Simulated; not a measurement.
# YB2Ru3, PBE: a self-consistent calculation at fixed positions

Program: an electronic-structure code (development build), plane waves with its own PAW datasets. The cell is strained, with displaced atoms. It was generated, and needn't be a real material.

## Input

Lengths are in Å, energies in eV and positions fractional. Keys for the starting density, mixing and convergence are left out.

```yaml
crystal:
  lattice:
    - [5.422767, 0.060306, -0.066885]
    - [-2.659157, 4.72322, 0.016346]
    - [-0.036951, -0.010906, 2.9718]
  atoms:
    - { symbol: "Y", position: [0.012133, 0.98623, 0.953477] }
    - { symbol: B, position: [0.245361, 0.597885, 0.040518] }
    - { symbol: B, position: [0.693035, 0.336443, 0.996913] }
    - { symbol: Ru, position: [0.543336, 0.997983, 0.525001] }
    - { symbol: Ru, position: [0.491534, 0.488438, 0.559077] }
    - { symbol: Ru, position: [0.986351, 0.51593, 0.455327] }
kpoints:
  mp_grid: { grid: [4, 4, 6], shift: [0.5, 0.5, 0.5] }
magnetization:
  spin_polarized: false
scf:
  occupations: { method: fermi_dirac }
  lower_state_search: "off"
hamiltonian:
  pseudopotentials: { kind: paw }
  xc: pbe
basis:
  ecutwfc: 420
```

## Result

- Free energy: -21797.4445 eV per cell, -3632.9074 eV per atom (its zero depends on the PAW datasets)
- Energy extrapolated to zero smearing: -21797.3845 eV per cell
- Valence electrons: 65
- k-points at the start of the run: 48
- Spin: not polarised

Electrons near each atom are the smooth valence density's integral over a sphere (radii in Å: Y 1.40, B 1.15, Ru 1.40). The spheres may overlap, only waves up to 11 Å⁻¹ are summed, and the values aren't ionic charges.

| Atom | Electrons |
|---|---|
| Y 1 | 9.10 |
| B 2 | 3.53 |
| B 3 | 3.44 |
| Ru 4 | 15.39 |
| Ru 5 | 15.50 |
| Ru 6 | 16.16 |

Long-wave Fourier components of the smooth valence density, as the integral over the cell of the density times exp(-iG·r), in electrons:

| h k l | d, Å | Re | Im |
|---|---|---|---|
| 1 0 0 | 4.754 | -5.34 | 3.17 |
| 0 1 0 | 4.752 | -7.92 | 0.57 |
| 1 -1 0 | 4.665 | -7.07 | -0.26 |
| 0 0 1 | 2.971 | -19.9 | 3.48 |
| 1 1 0 | 2.762 | -2.25 | 4.45 |
| 2 -1 0 | 2.710 | -3.35 | -7.95 |
| 1 -2 0 | 2.709 | -2.04 | 4.14 |
| 1 0 -1 | 2.548 | 11.5 | 2.53 |
| 0 1 -1 | 2.527 | 9.42 | -2.35 |
| 1 -1 -1 | 2.526 | 10.8 | -6.68 |
| 0 1 1 | 2.511 | 10.4 | 1.73 |
| 1 0 1 | 2.492 | 10.7 | -7.86 |
| 1 -1 1 | 2.486 | 10.0 | 3.91 |
| 2 0 0 | 2.377 | 23.3 | -3.05 |

This state isn't known to be the ground state.
